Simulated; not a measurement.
# CdO6N3Rb, RPBE: a self-consistent calculation at fixed positions

Program: an electronic-structure code (development build), plane waves with its own PAW datasets. The cell is a crystal's, with a point defect. It was generated, and needn't be a real material.

## Input

Lengths are in Å, energies in eV and positions fractional. Keys for the starting density, mixing and convergence are left out.

```yaml
crystal:
  lattice:
    - [3.871876, 2.229046, 3.172965]
    - [-3.700983, 2.151214, 3.016894]
    - [0.018042, -4.387107, 3.09982]
  atoms:
    - { symbol: Cd, position: [0.033598, 0.989453, 0.007567] }
    - { symbol: O, position: [0.033129, 0.045379, 0.432101] }
    - { symbol: "N", position: [0.460145, 0.024105, 0.070142] }
    - { symbol: "N", position: [0.058072, 0.48221, 0.012011] }
    - { symbol: O, position: [0.825507, 0.066155, 0.580171] }
    - { symbol: "N", position: [0.558638, 0.826115, 0.09974] }
    - { symbol: O, position: [0.041062, 0.589035, 0.82122] }
    - { symbol: O, position: [0.227994, 0.078124, 0.559836] }
    - { symbol: O, position: [0.578206, 0.226897, 0.049752] }
    - { symbol: O, position: [0.030262, 0.557091, 0.217416] }
    - { symbol: Rb, position: [0.558215, 0.574734, 0.556654] }
kpoints:
  mp_grid: { grid: [4, 4, 4], shift: [0.5, 0.0, 0.5] }
magnetization:
  spin_polarized: false
scf:
  occupations: { method: fermi_dirac }
  lower_state_search: "off"
hamiltonian:
  pseudopotentials: { kind: paw }
  xc: rpbe
basis:
  ecutwfc: 420
```

## Result

- Free energy: -16095.0812 eV per cell, -1463.1892 eV per atom (its zero depends on the PAW datasets)
- Energy extrapolated to zero smearing: -16094.9738 eV per cell
- Valence electrons: 80
- k-points at the start of the run: 32
- Spin: not polarised

Electrons near each atom are the smooth valence density's integral over a sphere (radii in Å: Cd 1.40, O 0.95, N 1.02, Rb 1.40). The spheres may overlap, only waves up to 11 Å⁻¹ are summed, and the values aren't ionic charges.

| Atom | Electrons |
|---|---|
| Cd 1 | 18.58 |
| O 2 | 6.06 |
| N 3 | 6.20 |
| N 4 | 6.63 |
| O 5 | 5.68 |
| N 6 | 5.44 |
| O 7 | 6.13 |
| O 8 | 5.88 |
| O 9 | 5.97 |
| O 10 | 6.10 |
| Rb 11 | 7.48 |

Long-wave Fourier components of the smooth valence density, as its integral over the cell times exp(-iG·r), in electrons:

| h k l | d, Å | Re | Im |
|---|---|---|---|
| 1 0 0 | 5.480 | 20.4 | -3.59 |
| 0 0 1 | 5.372 | 16.5 | -2.89 |
| 0 1 0 | 5.237 | 19.1 | -0.01 |
| 1 0 1 | 3.844 | 8.74 | -1.68 |
| 1 0 -1 | 3.828 | 9.26 | -4.29 |
| 1 1 0 | 3.788 | 9.05 | -1.22 |
| 1 -1 0 | 3.784 | 8.54 | -4.44 |
| 0 1 -1 | 3.760 | 6.52 | 4.71 |
| 0 1 1 | 3.740 | 6.74 | 0.19 |
| 1 -1 1 | 3.103 | -8.25 | -2.93 |
| 1 1 -1 | 3.097 | -2.24 | 5.15 |
| 1 1 1 | 3.095 | -3.09 | 12.1 |
| 1 -1 -1 | 3.083 | -7.94 | -9.17 |
| 2 0 0 | 2.740 | 28.1 | -16.6 |

This state isn't known to be the ground state.
